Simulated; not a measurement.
# O2LiCu, HSE06: a self-consistent calculation at fixed positions

Program: an electronic-structure code (development build), plane waves with its own PAW datasets. The cell is a known structure type with other elements put in, at an estimated volume. It was generated, and needn't be a real material.

## Input

Lengths are in Å, energies in eV and positions fractional. Keys for the starting density, mixing and convergence are left out.

```yaml
crystal:
  lattice:
    - [2.89454091, 0.0, 0.0]
    - [-1.44726996, 2.50674669, 0.0]
    - [0.0, -1.67116082, 4.79965995]
  atoms:
    - { symbol: O, position: [0.2416, 0.4832, 0.7248] }
    - { symbol: O, position: [0.7584, 0.5168, 0.2752] }
    - { symbol: Li, position: [0.0, 0.0, 0.0] }
    - { symbol: Cu, position: [0.5, 0.0, 0.5], spin: 1.0 }
kpoints:
  mp_grid: { grid: [7, 7, 4], shift: [0, 0, 0] }
magnetization:
  spin_polarized: true
scf:
  occupations: { method: gaussian, width: 0.1248 }
hamiltonian:
  pseudopotentials: { kind: paw }
  xc: hse06
basis:
  ecutwfc: 420
```

## Result

- Free energy: -7962.4847 eV per cell, -1990.6212 eV per atom (its zero depends on the PAW datasets)
- Energy extrapolated to zero smearing: -7962.4847 eV per cell
- Valence electrons: 34
- k-points at the start of the run: 60
- Spin: collinear
- Total spin moment of the cell: about 2.0 μB

Electrons near each atom are the smooth valence density's integral over a sphere (radii in Å: O 0.95, Li 1.40, Cu 1.40). The spheres may overlap, only waves up to 11 Å⁻¹ are summed, and the values aren't ionic charges. The spin moments are the program's own, from other spheres that don't overlap.

| Atom | Electrons | Spin moment, μB |
|---|---|---|
| O 1 | 5.69 | 0.45 |
| O 2 | 5.69 | 0.45 |
| Li 3 | 3.27 | 0.01 |
| Cu 4 | 19.30 | 1.08 |

Long-wave Fourier components of the smooth valence density, as its integral over the cell times exp(-iG·r), in electrons:

| h k l | d, Å | Re | Im |
|---|---|---|---|
| 0 0 1 | 4.800 | -16.0 | 0.00 |
| 0 1 -1 | 2.470 | -10.9 | 0.00 |
| 1 0 0 | 2.470 | -10.9 | 0.00 |
| 1 -1 0 | 2.470 | -10.9 | 0.00 |
| 0 0 2 | 2.400 | 7.31 | 0.00 |
| 0 1 0 | 2.367 | 6.96 | 0.00 |
| 1 0 -1 | 2.367 | 6.96 | 0.00 |
| 1 -1 1 | 2.367 | 6.96 | 0.00 |
| 0 1 -2 | 2.057 | 19.2 | 0.00 |
| 1 0 1 | 2.057 | 19.2 | 0.00 |
| 1 -1 -1 | 2.057 | 19.2 | 0.00 |
| 0 1 1 | 1.891 | -7.93 | 0.00 |
| 1 0 -2 | 1.891 | -7.93 | 0.00 |
| 1 -1 2 | 1.891 | -7.93 | 0.00 |

This state isn't known to be the ground state.
